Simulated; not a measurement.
# Na2Ta2Ge2O10, r2SCAN: a self-consistent calculation at fixed positions

Program: an electronic-structure code (development build), plane waves with its own PAW datasets. The cell is a slab in vacuum. It was generated, and needn't be a real material.

## Input

Lengths are in Å, energies in eV and positions fractional. Keys for the starting density, mixing and convergence are left out.

```yaml
crystal:
  lattice:
    - [5.657457, 0.0, 0.0]
    - [0.860728, 10.323789, 0.0]
    - [0.0, 0.0, 13.174775]
  atoms:
    - { symbol: Na, position: [0.417679, 0.111186, 0.08299] }
    - { symbol: Na, position: [0.716181, 0.677387, 0.032433] }
    - { symbol: Ta, position: [0.244303, 0.708487, 0.203155] }
    - { symbol: Ta, position: [0.104738, 0.401339, 0.052399] }
    - { symbol: Ge, position: [0.557949, 0.418196, 0.230948] }
    - { symbol: Ge, position: [0.890403, 0.989025, 0.190866] }
    - { symbol: O, position: [0.073154, 0.221783, 0.014311] }
    - { symbol: O, position: [0.053039, 0.556478, 0.116157] }
    - { symbol: O, position: [0.80149, 0.353972, 0.166315] }
    - { symbol: O, position: [0.371602, 0.778191, 0.070999] }
    - { symbol: O, position: [0.616632, 0.019395, 0.256905] }
    - { symbol: O, position: [0.841878, 0.996906, 0.058926] }
    - { symbol: O, position: [0.52455, 0.576661, 0.201145] }
    - { symbol: O, position: [0.311979, 0.357415, 0.168549] }
    - { symbol: O, position: [0.923792, 0.788224, 0.189924] }
    - { symbol: O, position: [0.120226, 0.032063, 0.226082] }
kpoints:
  mp_grid: { grid: [3, 2, 1], shift: [0.0, 0.5, 0.0] }
magnetization:
  spin_polarized: false
scf:
  occupations: { method: fermi_dirac }
  lower_state_search: "off"
hamiltonian:
  pseudopotentials: { kind: paw }
  xc: r2scan
basis:
  ecutwfc: 500
```

## Result

- Free energy: -37147.2941 eV per cell, -2321.7059 eV per atom (its zero depends on the PAW datasets)
- Energy extrapolated to zero smearing: -37147.1166 eV per cell
- Valence electrons: 132
- k-points at the start of the run: 3
- Spin: not polarised

Electrons near each atom are the smooth valence density's integral over a sphere (radii in Å: Na 1.40, Ta 1.40, Ge 1.40, O 0.95). The spheres may overlap, only waves up to 11 Å⁻¹ are summed, and the values aren't ionic charges.

| Atom | Electrons |
|---|---|
| Na 1 | 8.18 |
| Na 2 | 8.24 |
| Ta 3 | 11.12 |
| Ta 4 | 11.58 |
| Ge 5 | 14.63 |
| Ge 6 | 15.55 |
| O 7 | 5.55 |
| O 8 | 5.76 |
| O 9 | 5.67 |
| O 10 | 5.51 |
| O 11 | 5.51 |
| O 12 | 5.55 |
| O 13 | 5.84 |
| O 14 | 5.76 |
| O 15 | 5.67 |
| O 16 | 5.92 |

Long-wave Fourier components of the smooth valence density, as its integral over the cell times exp(-iG·r), in electrons:

| h k l | d, Å | Re | Im |
|---|---|---|---|
| 0 0 1 | 13.175 | 69.7 | -90.9 |
| 0 1 0 | 10.324 | -4.59 | 0.22 |
| 0 1 1 | 8.126 | -1.85 | 0.44 |
| 0 1 -1 | 8.126 | -7.68 | -3.31 |
| 0 0 2 | 6.587 | -22.0 | -68.1 |
| 1 0 0 | 5.638 | 6.60 | -0.45 |
| 0 1 2 | 5.553 | 0.48 | -0.27 |
| 0 1 -2 | 5.553 | -4.39 | -9.49 |
| 1 0 1 | 5.183 | 12.7 | -2.71 |
| 1 0 -1 | 5.183 | 9.53 | -4.75 |
| 0 2 0 | 5.162 | 14.5 | 3.98 |
| 1 1 0 | 5.131 | 9.43 | 9.76 |
| 0 2 1 | 4.806 | 5.25 | -20.2 |
| 0 2 -1 | 4.806 | -8.45 | 16.4 |

This state isn't known to be the ground state.
